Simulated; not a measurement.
# KCrF6Cs2, PBE: a self-consistent calculation at fixed positions

Program: an electronic-structure code (development build), plane waves with its own PAW datasets. The cell is strained, with displaced atoms. It was generated, and needn't be a real material.

## Input

Lengths are in Å, energies in eV and positions fractional. Keys for the starting density, mixing and convergence are left out.

```yaml
crystal:
  lattice:
    - [0.01756, 4.392171, 4.421274]
    - [4.392267, 0.031401, 4.407433]
    - [4.38975, 4.375813, 0.033918]
  atoms:
    - { symbol: K, position: [0.486797, 0.506304, 0.520498] }
    - { symbol: Cr, position: [0.996432, 0.998664, 0.999107] }
    - { symbol: F, position: [0.811884, 0.191271, 0.224005] }
    - { symbol: F, position: [0.211744, 0.805131, 0.187097] }
    - { symbol: F, position: [0.223133, 0.79469, 0.789324] }
    - { symbol: F, position: [0.806131, 0.209875, 0.795347] }
    - { symbol: F, position: [0.2284, 0.195756, 0.801871] }
    - { symbol: F, position: [0.798553, 0.758784, 0.207876] }
    - { symbol: Cs, position: [0.230772, 0.280231, 0.233398] }
    - { symbol: Cs, position: [0.765191, 0.753205, 0.732698] }
kpoints:
  mp_grid: { grid: [4, 4, 4], shift: [0.0, 0.5, 0.0] }
magnetization:
  spin_polarized: false
scf:
  occupations: { method: fermi_dirac }
  lower_state_search: "off"
hamiltonian:
  pseudopotentials: { kind: paw }
  xc: pbe
basis:
  ecutwfc: 420
```

## Result

- Free energy: -21115.6715 eV per cell, -2111.5671 eV per atom (its zero depends on the PAW datasets)
- Energy extrapolated to zero smearing: -21115.4713 eV per cell
- Valence electrons: 83
- k-points at the start of the run: 32
- Spin: not polarised

Electrons near each atom are the smooth valence density's integral over a sphere (radii in Å: K 1.40, Cr 1.40, F 0.96, Cs 1.40). The spheres may overlap, only waves up to 11 Å⁻¹ are summed, and the values aren't ionic charges.

| Atom | Electrons |
|---|---|
| K 1 | 7.92 |
| Cr 2 | 15.64 |
| F 3 | 6.75 |
| F 4 | 6.78 |
| F 5 | 6.77 |
| F 6 | 6.80 |
| F 7 | 6.74 |
| F 8 | 6.73 |
| Cs 9 | 6.72 |
| Cs 10 | 6.72 |

Long-wave Fourier components of the smooth valence density, as its integral over the cell times exp(-iG·r), in electrons:

| h k l | d, Å | Re | Im |
|---|---|---|---|
| 1 1 1 | 5.092 | 13.6 | 0.48 |
| 1 0 0 | 5.065 | 16.2 | -1.18 |
| 0 1 0 | 5.044 | 14.3 | 0.86 |
| 0 0 1 | 5.040 | 15.5 | 0.94 |
| 1 1 0 | 4.397 | 21.0 | -1.23 |
| 0 1 1 | 4.382 | 21.6 | 0.53 |
| 1 0 1 | 4.368 | 22.4 | -4.58 |
| 2 1 1 | 3.116 | 12.5 | -0.18 |
| 1 2 1 | 3.111 | 12.3 | -3.09 |
| 1 1 2 | 3.099 | 13.2 | 1.46 |
| 1 0 -1 | 3.097 | 12.3 | 0.62 |
| 1 -1 0 | 3.088 | 13.3 | 0.46 |
| 0 1 -1 | 3.082 | 13.2 | -0.65 |
| 2 2 1 | 2.661 | 5.26 | -0.72 |

This state isn't known to be the ground state.
